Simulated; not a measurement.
# Pr2N4, a composed functional: a self-consistent calculation at fixed positions

Program: an electronic-structure code (development build), plane waves with its own PAW datasets. The cell is a known structure type with other elements put in, at an estimated volume. It was generated, and needn't be a real material.

## Input

Lengths are in Å, energies in eV and positions fractional. Keys for the starting density, mixing and convergence are left out.

```yaml
crystal:
  lattice:
    - [0.0, 3.540716, 3.540716]
    - [3.540716, 0.0, 3.540716]
    - [3.540716, 3.540716, 0.0]
  atoms:
    - { symbol: Pr, position: [0.0, 0.0, 0.0] }
    - { symbol: Pr, position: [0.25, 0.25, 0.25] }
    - { symbol: "N", position: [0.625, 0.625, 0.625] }
    - { symbol: "N", position: [0.125, 0.625, 0.625] }
    - { symbol: "N", position: [0.625, 0.625, 0.125] }
    - { symbol: "N", position: [0.625, 0.125, 0.625] }
kpoints:
  mp_grid: { grid: [3, 3, 3], shift: [0, 0, 0] }
magnetization:
  spin_polarized: false
scf:
  occupations: { method: fermi_dirac }
hamiltonian:
  pseudopotentials: { kind: paw }
  xc:
    exchange: pbe
    correlation: pbe
    exx: { coeff: 0.474, omega: 0.276 }
basis:
  ecutwfc: 420
```

## Result

The hybrid ran on the mesh above. Its free energy and density were then corrected to a 5×5×5 mesh, by adding the change that a PBE run showed between the two meshes.

- Free energy: -15402.1750 eV per cell, -2567.0292 eV per atom (its zero depends on the PAW datasets)
- Valence electrons: 46
- k-points at the start of the run: 4
- Spin: not polarised

Electrons near each atom are the smooth valence density's integral over a sphere (radii in Å: Pr 1.40, N 1.02). The spheres may overlap, only waves up to 11 Å⁻¹ are summed, and the values aren't ionic charges.

| Atom | Electrons |
|---|---|
| Pr 1 | 10.27 |
| Pr 2 | 10.27 |
| N 3 | 4.35 |
| N 4 | 4.35 |
| N 5 | 4.35 |
| N 6 | 4.35 |

Long-wave Fourier components of the smooth valence density, as its integral over the cell times exp(-iG·r), in electrons:

| h k l | d, Å | Re | Im |
|---|---|---|---|
| 0 0 1 | 4.088 | 2.01 | -2.01 |
| 0 1 0 | 4.088 | 2.01 | -2.01 |
| 1 0 0 | 4.088 | 2.01 | -2.01 |
| 1 1 1 | 4.088 | 2.01 | 2.01 |
| 0 1 -1 | 2.504 | 7.87 | 0.00 |
| 1 0 -1 | 2.504 | 7.87 | 0.00 |
| 1 1 2 | 2.504 | 7.87 | 0.00 |
| 1 -1 0 | 2.504 | 7.87 | 0.00 |
| 1 2 1 | 2.504 | 7.87 | 0.00 |
| 2 1 1 | 2.504 | 7.87 | 0.00 |
| 0 1 2 | 2.135 | 6.09 | 6.09 |
| 0 2 1 | 2.135 | 6.09 | 6.09 |
| 1 0 2 | 2.135 | 6.09 | 6.09 |
| 1 1 -1 | 2.135 | 6.09 | -6.09 |

This state isn't known to be the ground state.
